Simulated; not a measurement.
# Hf2Br6, PBE: a self-consistent calculation at fixed positions

Program: an electronic-structure code (development build), plane waves with its own PAW datasets. The cell is a known structure type with other elements put in, at an estimated volume. It was generated, and needn't be a real material.

## Input

Lengths are in Å, energies in eV and positions fractional. Keys for the starting density, mixing and convergence are left out.

```yaml
crystal:
  lattice:
    - [3.179064, 5.506296, 0.0]
    - [-3.179064, 5.506296, 0.0]
    - [-3.179064, 1.835428, 6.112772]
  atoms:
    - { symbol: Hf, position: [0.3333, 0.3334, 0.9999] }
    - { symbol: Hf, position: [0.6667, 0.6666, 0.0001] }
    - { symbol: Br, position: [0.078, 0.1773, 0.234] }
    - { symbol: Br, position: [0.7447, 0.844, 0.234] }
    - { symbol: Br, position: [0.4113, 0.5107, 0.234] }
    - { symbol: Br, position: [0.922, 0.8227, 0.766] }
    - { symbol: Br, position: [0.2553, 0.156, 0.766] }
    - { symbol: Br, position: [0.5887, 0.4893, 0.766] }
kpoints:
  mp_grid: { grid: [4, 4, 3], shift: [0.0, 0.5, 0.0] }
magnetization:
  spin_polarized: false
scf:
  occupations: { method: fermi_dirac }
  lower_state_search: "off"
hamiltonian:
  pseudopotentials: { kind: paw }
  xc: pbe
basis:
  ecutwfc: 420
```

## Result

- Free energy: -48150.5998 eV per cell, -6018.8250 eV per atom (its zero depends on the PAW datasets)
- Energy extrapolated to zero smearing: -48150.4941 eV per cell
- Valence electrons: 94
- k-points at the start of the run: 24
- Spin: not polarised

Electrons near each atom are the smooth valence density's integral over a sphere (radii in Å: Hf 1.40, Br 1.40). The spheres may overlap, only waves up to 11 Å⁻¹ are summed, and the values aren't ionic charges.

| Atom | Electrons |
|---|---|
| Hf 1 | 24.20 |
| Hf 2 | 24.20 |
| Br 3 | 6.24 |
| Br 4 | 6.24 |
| Br 5 | 6.24 |
| Br 6 | 6.24 |
| Br 7 | 6.24 |
| Br 8 | 6.24 |

Long-wave Fourier components of the smooth valence density, as the integral over the cell of the density times exp(-iG·r), in electrons:

| h k l | d, Å | Re | Im |
|---|---|---|---|
| 0 0 1 | 6.113 | 49.6 | 0.00 |
| 0 1 1 | 5.274 | -22.2 | 0.00 |
| 1 0 0 | 5.274 | -22.2 | 0.00 |
| 1 1 0 | 5.274 | -22.2 | 0.00 |
| 0 1 0 | 4.721 | -21.5 | 0.00 |
| 1 0 -1 | 4.721 | -21.5 | 0.00 |
| 1 1 1 | 4.721 | -21.5 | 0.00 |
| 0 1 2 | 3.523 | -19.0 | 0.00 |
| 1 0 1 | 3.523 | -19.0 | 0.00 |
| 1 1 -1 | 3.523 | -19.0 | 0.00 |
| 1 2 1 | 3.179 | 26.6 | 0.00 |
| 1 -1 -1 | 3.179 | 26.6 | 0.00 |
| 2 1 0 | 3.179 | 26.6 | 0.00 |
| 0 0 2 | 3.056 | 17.9 | 0.00 |

This state isn't known to be the ground state.
